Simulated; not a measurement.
# TiCl6Zr, a composed functional: a self-consistent calculation at fixed positions

Program: an electronic-structure code (development build), plane waves with its own PAW datasets. The cell is a known structure type with other elements put in, at an estimated volume. It was generated, and needn't be a real material.

## Input

Lengths are in Å, energies in eV and positions fractional. Keys for the starting density, mixing and convergence are left out.

```yaml
crystal:
  lattice:
    - [0.0, 5.117689, 5.117689]
    - [5.117689, 0.0, 5.117689]
    - [5.117689, 5.117689, 0.0]
  atoms:
    - { symbol: Ti, position: [0.5, 0.5, 0.5] }
    - { symbol: Cl, position: [0.24318, 0.24318, 0.75682] }
    - { symbol: Cl, position: [0.75682, 0.75682, 0.24318] }
    - { symbol: Cl, position: [0.75682, 0.24318, 0.24318] }
    - { symbol: Cl, position: [0.24318, 0.75682, 0.75682] }
    - { symbol: Cl, position: [0.24318, 0.75682, 0.24318] }
    - { symbol: Cl, position: [0.75682, 0.24318, 0.75682] }
    - { symbol: Zr, position: [0.0, 0.0, 0.0] }
kpoints:
  mp_grid: { grid: [3, 3, 3], shift: [0.0, 0.0, 0.0] }
magnetization:
  spin_polarized: false
scf:
  occupations: { method: fermi_dirac }
  lower_state_search: "off"
hamiltonian:
  pseudopotentials: { kind: paw }
  xc: { exchange: slater, correlation: pbe }
basis:
  ecutwfc: 420
```

## Result

- Free energy: -12625.5350 eV per cell, -1578.1919 eV per atom (its zero depends on the PAW datasets)
- Energy extrapolated to zero smearing: -12625.4030 eV per cell
- Valence electrons: 66
- k-points at the start of the run: 4
- Spin: not polarised

Electrons near each atom are the smooth valence density's integral over a sphere (radii in Å: Ti 1.40, Cl 1.28, Zr 1.40). The spheres may overlap, only waves up to 11 Å⁻¹ are summed, and the values aren't ionic charges.

| Atom | Electrons |
|---|---|
| Ti 1 | 10.46 |
| Cl 2 | 6.16 |
| Cl 3 | 6.16 |
| Cl 4 | 6.16 |
| Cl 5 | 6.16 |
| Cl 6 | 6.16 |
| Cl 7 | 6.16 |
| Zr 8 | 10.00 |

Long-wave Fourier components of the smooth valence density, as its integral over the cell times exp(-iG·r), in electrons:

| h k l | d, Å | Re | Im |
|---|---|---|---|
| 0 0 1 | 5.909 | 0.94 | 0.00 |
| 0 1 0 | 5.909 | 0.94 | 0.00 |
| 1 0 0 | 5.909 | 0.94 | 0.00 |
| 1 1 1 | 5.909 | 0.94 | 0.00 |
| 0 1 1 | 5.118 | 29.3 | 0.00 |
| 1 0 1 | 5.118 | 29.3 | 0.00 |
| 1 1 0 | 5.118 | 29.3 | 0.00 |
| 0 1 -1 | 3.619 | 6.49 | 0.00 |
| 1 0 -1 | 3.619 | 6.49 | 0.00 |
| 1 1 2 | 3.619 | 6.49 | 0.00 |
| 1 2 1 | 3.619 | 6.49 | 0.00 |
| 1 -1 0 | 3.619 | 6.49 | 0.00 |
| 2 1 1 | 3.619 | 6.49 | 0.00 |
| 0 1 2 | 3.086 | -1.67 | 0.00 |

This state isn't known to be the ground state.
